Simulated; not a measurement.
# Zr2S2, PBE: a self-consistent calculation at fixed positions

Program: an electronic-structure code (development build), plane waves with its own PAW datasets. The cell is a known structure type with other elements put in, at an estimated volume. It was generated, and needn't be a real material.

## Input

Lengths are in Å, energies in eV and positions fractional. Keys for the starting density, mixing and convergence are left out.

```yaml
crystal:
  lattice:
    - [1.93462, 3.350854, 0.0]
    - [-1.93462, 3.350854, 0.0]
    - [0.0, 0.0, 6.344012]
  atoms:
    - { symbol: Zr, position: [0.33333, 0.33334, 0.0] }
    - { symbol: Zr, position: [0.66666, 0.66667, 0.5] }
    - { symbol: S, position: [0.33333, 0.33334, 0.375] }
    - { symbol: S, position: [0.66666, 0.66667, 0.875] }
kpoints:
  mp_grid: { grid: [5, 5, 3], shift: [0.0, 0.0, 0.0] }
magnetization:
  spin_polarized: false
scf:
  occupations: { method: fermi_dirac }
  lower_state_search: "off"
hamiltonian:
  pseudopotentials: { kind: paw }
  xc: pbe
basis:
  ecutwfc: 420
```

## Result

- Free energy: -10175.0389 eV per cell, -2543.7597 eV per atom (its zero depends on the PAW datasets)
- Energy extrapolated to zero smearing: -10174.9861 eV per cell
- Valence electrons: 36
- k-points at the start of the run: 10
- Spin: not polarised

Electrons near each atom are the smooth valence density's integral over a sphere (radii in Å: Zr 1.40, S 1.32). The spheres may overlap, only waves up to 11 Å⁻¹ are summed, and the values aren't ionic charges.

| Atom | Electrons |
|---|---|
| Zr 1 | 10.44 |
| Zr 2 | 10.44 |
| S 3 | 5.88 |
| S 4 | 5.88 |

Long-wave Fourier components of the smooth valence density, as its integral over the cell times exp(-iG·r), in electrons:

| h k l | d, Å | Re | Im |
|---|---|---|---|
| 0 1 0 | 3.351 | -9.82 | 0.00 |
| 1 0 0 | 3.351 | -9.82 | 0.00 |
| 1 1 0 | 3.351 | -9.82 | 0.00 |
| 0 0 2 | 3.172 | 12.7 | 5.80 |
| 0 1 1 | 2.963 | -3.22 | -6.96 |
| 0 1 -1 | 2.963 | 3.22 | -6.96 |
| 1 0 1 | 2.963 | -3.22 | -6.96 |
| 1 0 -1 | 2.963 | 3.22 | -6.96 |
| 1 1 1 | 2.963 | 3.22 | 6.96 |
| 1 1 -1 | 2.963 | -3.22 | 6.96 |
| 0 1 2 | 2.304 | -4.14 | -1.46 |
| 0 1 -2 | 2.304 | -4.14 | 1.46 |
| 1 0 2 | 2.304 | -4.14 | -1.46 |
| 1 0 -2 | 2.304 | -4.14 | 1.46 |

This state isn't known to be the ground state.
